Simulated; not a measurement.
# Tl6Tb2, r2SCAN: a self-consistent calculation at fixed positions

Program: an electronic-structure code (development build), plane waves with its own PAW datasets. The cell is strained, with displaced atoms. It was generated, and needn't be a real material.

## Input

Lengths are in Å, energies in eV and positions fractional. Keys for the starting density, mixing and convergence are left out.

```yaml
crystal:
  lattice:
    - [4.817121, -0.019427, -4.860277]
    - [-0.019701, 4.640954, -0.000274]
    - [4.629733, -0.019976, 4.672888]
  atoms:
    - { symbol: Tl, position: [0.241942, 0.502825, 0.756788] }
    - { symbol: Tl, position: [0.744831, 0.499723, 0.245525] }
    - { symbol: Tl, position: [0.989769, 0.011763, 0.525093] }
    - { symbol: Tl, position: [0.50346, 0.986839, 0.999398] }
    - { symbol: Tl, position: [0.249675, 0.488997, 0.250201] }
    - { symbol: Tl, position: [0.734637, 0.50474, 0.755763] }
    - { symbol: Tb, position: [0.019338, 0.99728, 0.988191] }
    - { symbol: Tb, position: [0.499862, 0.989999, 0.507554] }
kpoints:
  mp_grid: { grid: [3, 4, 3], shift: [0.0, 0.0, 0.5] }
magnetization:
  spin_polarized: false
scf:
  occupations: { method: fermi_dirac, width: 0.0717 }
  lower_state_search: standard
hamiltonian:
  pseudopotentials: { kind: paw }
  xc: r2scan
basis:
  ecutwfc: 500
```

## Result

- Free energy: -88656.5463 eV per cell, -11082.0683 eV per atom (its zero depends on the PAW datasets)
- Energy extrapolated to zero smearing: -88656.4369 eV per cell
- Valence electrons: 116
- k-points at the start of the run: 19
- Spin: not polarised

Electrons near each atom are the smooth valence density's integral over a sphere (radii in Å: Tl 1.40, Tb 1.40). The spheres may overlap, only waves up to 11 Å⁻¹ are summed, and the values aren't ionic charges.

| Atom | Electrons |
|---|---|
| Tl 1 | 11.39 |
| Tl 2 | 11.34 |
| Tl 3 | 11.36 |
| Tl 4 | 11.37 |
| Tl 5 | 11.36 |
| Tl 6 | 11.38 |
| Tb 7 | 16.80 |
| Tb 8 | 16.78 |

Long-wave Fourier components of the smooth valence density, as the integral over the cell of the density times exp(-iG·r), in electrons:

| h k l | d, Å | Re | Im |
|---|---|---|---|
| 1 0 0 | 6.843 | -1.00 | -1.14 |
| 0 0 1 | 6.578 | 1.29 | 3.83 |
| 1 0 -1 | 4.764 | 10.3 | -3.77 |
| 1 0 1 | 4.721 | 10.4 | -0.25 |
| 0 1 0 | 4.641 | 10.3 | 1.05 |
| 1 -1 0 | 3.851 | 1.20 | 1.09 |
| 1 1 0 | 3.830 | -0.06 | -2.90 |
| 0 1 -1 | 3.803 | 0.18 | -2.31 |
| 0 1 1 | 3.781 | -1.76 | 3.74 |
| 2 0 0 | 3.421 | 9.26 | -5.24 |
| 1 1 -1 | 3.325 | 9.27 | -3.15 |
| 1 -1 -1 | 3.324 | 9.57 | -4.11 |
| 1 -1 1 | 3.323 | 9.31 | -1.72 |
| 1 1 1 | 3.296 | 9.47 | 0.98 |

This state isn't known to be the ground state. Spin polarisation was switched off, and a magnetic state may lie much lower.
